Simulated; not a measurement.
# Pd2Si2Th, LDA with spin-orbit coupling: a self-consistent calculation at fixed positions

Program: an electronic-structure code (development build), plane waves with its own PAW datasets. The cell is strained, with displaced atoms. It was generated, and needn't be a real material.

## Input

Lengths are in Å, energies in eV and positions fractional. Keys for the starting density, mixing and convergence are left out.

```yaml
crystal:
  lattice:
    - [-0.018355, 4.255399, -0.010167]
    - [4.01229, -0.018355, 0.020632]
    - [1.972526, 2.130567, -4.794478]
  atoms:
    - { symbol: Pd, position: [0.752222, 0.173272, 0.524764] }
    - { symbol: Pd, position: [0.266662, 0.741823, 0.538776] }
    - { symbol: Si, position: [0.483364, 0.38834, 0.139742] }
    - { symbol: Si, position: [0.67991, 0.611631, 0.71189] }
    - { symbol: Th, position: [0.993829, 0.983212, 0.057441] }
kpoints:
  mp_grid: { grid: [5, 5, 4], shift: [0.0, 0.5, 0.5] }
magnetization:
  noncollinear: true
  spin_orbit: true
scf:
  occupations: { method: cold, width: 0.2599 }
hamiltonian:
  pseudopotentials: { kind: paw_fr }
  xc: lda
basis:
  ecutwfc: 420
```

## Result

- Free energy: -27854.8327 eV per cell, -5570.9665 eV per atom (its zero depends on the PAW datasets)
- Energy extrapolated to zero smearing: -27854.8297 eV per cell
- Valence electrons: 56
- k-points at the start of the run: 50
- Spin: spinor wavefunctions, with every site's spin moment under 0.01 μB

Electrons near each atom are the smooth valence density's integral over a sphere (radii in Å: Pd 1.40, Si 1.40, Th 1.40). The spheres may overlap, only waves up to 11 Å⁻¹ are summed, and the values aren't ionic charges.

| Atom | Electrons |
|---|---|
| Pd 1 | 17.85 |
| Pd 2 | 17.70 |
| Si 3 | 3.85 |
| Si 4 | 4.78 |
| Th 5 | 8.67 |

Long-wave Fourier components of the smooth valence density, as its integral over the cell times exp(-iG·r), in electrons:

| h k l | d, Å | Re | Im |
|---|---|---|---|
| 0 0 1 | 4.800 | -21.4 | 3.84 |
| 1 0 1 | 3.897 | 5.10 | -2.33 |
| 1 0 0 | 3.883 | 1.90 | 1.86 |
| 0 1 0 | 3.715 | 8.34 | 2.08 |
| 0 1 1 | 3.688 | -4.13 | -3.17 |
| 1 -1 0 | 2.932 | -15.9 | 5.98 |
| 1 1 1 | 2.906 | -16.1 | -1.06 |
| 1 0 2 | 2.563 | 0.11 | -0.24 |
| 1 0 -1 | 2.551 | 2.57 | 0.70 |
| 1 -1 1 | 2.514 | 19.4 | -10.9 |
| 0 1 -1 | 2.514 | -0.39 | -0.62 |
| 1 1 0 | 2.491 | 21.1 | 4.09 |
| 1 -1 -1 | 2.490 | 21.4 | -2.11 |
| 0 1 2 | 2.489 | 7.91 | -1.89 |

This state isn't known to be the ground state.
